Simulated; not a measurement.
# Fe2O6Pb2, r2SCAN: a self-consistent calculation at fixed positions

Program: an electronic-structure code (development build), plane waves with its own PAW datasets. The cell is a known structure type with other elements put in, at an estimated volume. It was generated, and needn't be a real material.

## Input

Lengths are in Å, energies in eV and positions fractional. Keys for the starting density, mixing and convergence are left out.

```yaml
crystal:
  lattice:
    - [0.0, 3.92947551, 3.92947551]
    - [3.92947551, 0.0, 3.92947551]
    - [3.92947551, 3.92947551, 0.0]
  atoms:
    - { symbol: Fe, position: [0.0, 0.0, 0.0], spin: 4.0 }
    - { symbol: Fe, position: [0.5, 0.5, 0.5], spin: 4.0 }
    - { symbol: O, position: [0.75, 0.25, 0.25] }
    - { symbol: O, position: [0.25, 0.75, 0.75] }
    - { symbol: O, position: [0.25, 0.75, 0.25] }
    - { symbol: O, position: [0.75, 0.25, 0.75] }
    - { symbol: O, position: [0.25, 0.25, 0.75] }
    - { symbol: O, position: [0.75, 0.75, 0.25] }
    - { symbol: Pb, position: [0.25, 0.25, 0.25] }
    - { symbol: Pb, position: [0.75, 0.75, 0.75] }
kpoints:
  mp_grid: { grid: [4, 4, 4], shift: [0.0, 0.0, 0.0] }
magnetization:
  spin_polarized: true
scf:
  occupations: { method: fermi_dirac, width: 0.0284 }
hamiltonian:
  pseudopotentials: { kind: paw }
  xc: r2scan
basis:
  ecutwfc: 500
```

## Result

- Free energy: -36222.5001 eV per cell, -3622.2500 eV per atom (its zero depends on the PAW datasets)
- Energy extrapolated to zero smearing: -36222.4939 eV per cell
- Valence electrons: 96
- k-points at the start of the run: 8
- Spin: collinear
- Total spin moment of the cell: about 7.7 μB

Electrons near each atom are the smooth valence density's integral over a sphere (radii in Å: Fe 1.40, O 0.95, Pb 1.40). The spheres may overlap, only waves up to 11 Å⁻¹ are summed, and the values aren't ionic charges. The spin moments are the program's own, from other spheres that don't overlap.

| Atom | Electrons | Spin moment, μB |
|---|---|---|
| Fe 1 | 16.15 | 3.21 |
| Fe 2 | 16.15 | 3.21 |
| O 3 | 5.65 | 0.12 |
| O 4 | 5.65 | 0.12 |
| O 5 | 5.65 | 0.12 |
| O 6 | 5.65 | 0.12 |
| O 7 | 5.65 | 0.12 |
| O 8 | 5.65 | 0.12 |
| Pb 9 | 11.75 | 0.02 |
| Pb 10 | 11.75 | 0.02 |

Long-wave Fourier components of the smooth valence density, as its integral over the cell times exp(-iG·r), in electrons:

| h k l | d, Å | Re | Im |
|---|---|---|---|
| 0 1 1 | 3.929 | 16.8 | 0.00 |
| 1 0 1 | 3.929 | 16.8 | 0.00 |
| 1 1 0 | 3.929 | 16.8 | 0.00 |
| 0 1 -1 | 2.779 | 26.5 | 0.00 |
| 1 0 -1 | 2.779 | 26.5 | 0.00 |
| 1 -1 0 | 2.779 | 26.5 | 0.00 |
| 1 2 1 | 2.779 | 26.5 | 0.00 |
| 2 1 1 | 2.779 | 26.5 | 0.00 |
| 1 1 2 | 2.779 | 26.5 | 0.00 |
| 0 2 0 | 2.269 | -13.2 | 0.00 |
| 2 0 0 | 2.269 | -13.2 | 0.00 |
| 0 0 2 | 2.269 | -13.2 | 0.00 |
| 2 2 2 | 2.269 | -13.2 | 0.00 |
| 0 2 2 | 1.965 | 42.3 | 0.00 |

This state isn't known to be the ground state.
